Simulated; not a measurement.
# Os2Sb6Nb2F2, r2SCAN: a self-consistent calculation at fixed positions

Program: an electronic-structure code (development build), plane waves with its own PAW datasets. The cell is a known structure type with other elements put in, then strained and with its atoms displaced. It was generated, and needn't be a real material.

## Input

Lengths are in Å, energies in eV and positions fractional. Keys for the starting density, mixing and convergence are left out.

```yaml
crystal:
  lattice:
    - [4.680231, 6.892253, 0.075394]
    - [-4.733097, 6.898855, -0.050776]
    - [0.470983, 0.534246, 4.79521]
  atoms:
    - { symbol: Os, position: [0.647689, 0.809429, 0.277122] }
    - { symbol: Os, position: [0.357019, 0.185427, 0.712052] }
    - { symbol: Sb, position: [0.298467, 0.488973, 0.710827] }
    - { symbol: Sb, position: [0.694984, 0.506217, 0.302601] }
    - { symbol: Sb, position: [0.398874, 0.883637, 0.680589] }
    - { symbol: Sb, position: [0.606144, 0.109417, 0.311652] }
    - { symbol: Nb, position: [0.16172, 0.787127, 0.737357] }
    - { symbol: Nb, position: [0.833595, 0.215126, 0.27507] }
    - { symbol: Sb, position: [0.078012, 0.848087, 0.256749] }
    - { symbol: Sb, position: [0.91813, 0.144572, 0.749016] }
    - { symbol: F, position: [0.847773, 0.757522, 0.826656] }
    - { symbol: F, position: [0.145069, 0.236568, 0.182206] }
kpoints:
  mp_grid: { grid: [3, 3, 4], shift: [0.0, 0.5, 0.5] }
magnetization:
  spin_polarized: false
scf:
  occupations: { method: cold, width: 0.0304 }
  lower_state_search: "off"
hamiltonian:
  pseudopotentials: { kind: paw }
  xc: r2scan
basis:
  ecutwfc: 500
```

## Result

- Free energy: -72520.4560 eV per cell, -6043.3713 eV per atom (its zero depends on the PAW datasets)
- Energy extrapolated to zero smearing: -72520.4557 eV per cell
- Valence electrons: 162
- k-points at the start of the run: 18
- Spin: not polarised

Electrons near each atom are the smooth valence density's integral over a sphere (radii in Å: Os 1.40, Sb 1.40, Nb 1.40, F 0.96). The spheres may overlap, only waves up to 11 Å⁻¹ are summed, and the values aren't ionic charges.

| Atom | Electrons |
|---|---|
| Os 1 | 14.88 |
| Os 2 | 14.89 |
| Sb 3 | 13.42 |
| Sb 4 | 13.47 |
| Sb 5 | 13.56 |
| Sb 6 | 13.60 |
| Nb 7 | 11.99 |
| Nb 8 | 12.05 |
| Sb 9 | 13.28 |
| Sb 10 | 13.29 |
| F 11 | 6.62 |
| F 12 | 6.61 |

Long-wave Fourier components of the smooth valence density, as its integral over the cell times exp(-iG·r), in electrons:

| h k l | d, Å | Re | Im |
|---|---|---|---|
| 0 1 0 | 7.788 | 26.9 | 0.56 |
| 1 0 0 | 7.666 | -4.28 | 1.07 |
| 1 1 0 | 6.851 | 9.25 | 0.76 |
| 0 0 1 | 4.787 | -18.7 | -0.19 |
| 1 -1 0 | 4.678 | -2.44 | 0.23 |
| 1 0 1 | 4.376 | 61.7 | -0.18 |
| 1 1 1 | 4.150 | -12.2 | 0.99 |
| 1 2 0 | 4.132 | -2.52 | -0.23 |
| 0 1 -1 | 4.132 | -0.82 | 1.03 |
| 2 1 0 | 4.077 | 50.3 | 1.42 |
| 0 1 1 | 4.027 | -4.66 | 0.86 |
| 0 2 0 | 3.894 | -25.7 | -0.24 |
| 2 0 0 | 3.833 | -17.3 | -0.84 |
| 1 0 -1 | 3.805 | -30.3 | -0.16 |

This state isn't known to be the ground state.
